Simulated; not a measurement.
# Ni4As4Se4, r2SCAN: a self-consistent calculation at fixed positions

Program: an electronic-structure code (development build), plane waves with its own PAW datasets. The cell is a slab in vacuum. It was generated, and needn't be a real material.

## Input

Lengths are in Å, energies in eV and positions fractional. Keys for the starting density, mixing and convergence are left out.

```yaml
crystal:
  lattice:
    - [8.244047, 0.0, 0.0]
    - [4.154309, -7.085502, 0.0]
    - [0.0, 0.0, 19.90280278]
  atoms:
    - { symbol: Ni, position: [0.984556, 0.958654, 0.43166422] }
    - { symbol: Ni, position: [0.474641, 0.488022, 0.4337434] }
    - { symbol: Ni, position: [0.001445, 0.474761, 0.42911331] }
    - { symbol: Ni, position: [0.462302, 0.997579, 0.42707553] }
    - { symbol: As, position: [0.400654, 0.402101, 0.52750328] }
    - { symbol: As, position: [0.881318, 0.650726, 0.52911129] }
    - { symbol: As, position: [0.143967, 0.907477, 0.5305477] }
    - { symbol: As, position: [0.814394, 0.321552, 0.4533118] }
    - { symbol: Se, position: [0.223436, 0.211515, 0.49232985] }
    - { symbol: Se, position: [0.711533, 0.973531, 0.49361592] }
    - { symbol: Se, position: [0.462927, 0.735244, 0.48847652] }
    - { symbol: Se, position: [0.815966, 0.320866, 0.57292447] }
kpoints:
  mp_grid: { grid: [3, 3, 1], shift: [0.0, 0.0, 0.0] }
magnetization:
  spin_polarized: false
scf:
  occupations: { method: fermi_dirac }
  lower_state_search: "off"
hamiltonian:
  pseudopotentials: { kind: paw }
  xc: r2scan
efield:
  axis: 3
  dipole_correction: true
basis:
  ecutwfc: 500
```

## Result

- Free energy: -64744.3423 eV per cell, -5395.3619 eV per atom (its zero depends on the PAW datasets)
- Energy extrapolated to zero smearing: -64744.2150 eV per cell
- Valence electrons: 196
- k-points at the start of the run: 5
- Spin: not polarised

Electrons near each atom are the smooth valence density's integral over a sphere (radii in Å: Ni 1.38, As 1.40, Se 1.40). The spheres may overlap, only waves up to 11 Å⁻¹ are summed, and the values aren't ionic charges.

| Atom | Electrons |
|---|---|
| Ni 1 | 17.35 |
| Ni 2 | 17.67 |
| Ni 3 | 17.42 |
| Ni 4 | 17.47 |
| As 5 | 13.82 |
| As 6 | 13.83 |
| As 7 | 13.86 |
| As 8 | 13.99 |
| Se 9 | 15.02 |
| Se 10 | 15.03 |
| Se 11 | 15.09 |
| Se 12 | 14.88 |

Long-wave Fourier components of the smooth valence density, as its integral over the cell times exp(-iG·r), in electrons:

| h k l | d, Å | Re | Im |
|---|---|---|---|
| 0 0 1 | 19.903 | -184 | -21.9 |
| 0 0 2 | 9.951 | 152 | 38.8 |
| 1 1 0 | 7.140 | 7.25 | -13.4 |
| 1 0 0 | 7.112 | 3.95 | 7.88 |
| 0 1 0 | 7.085 | -3.70 | -11.6 |
| 1 1 1 | 6.721 | -5.85 | 16.2 |
| 1 1 -1 | 6.721 | -6.56 | 7.81 |
| 1 0 1 | 6.697 | -6.06 | -3.14 |
| 1 0 -1 | 6.697 | 0.25 | -9.95 |
| 0 1 1 | 6.675 | 3.74 | 6.61 |
| 0 1 -1 | 6.675 | 1.94 | 13.0 |
| 0 0 3 | 6.634 | -107 | -47.0 |
| 1 1 2 | 5.801 | 3.33 | -15.1 |
| 1 1 -2 | 5.801 | 3.23 | -1.21 |

This state isn't known to be the ground state.
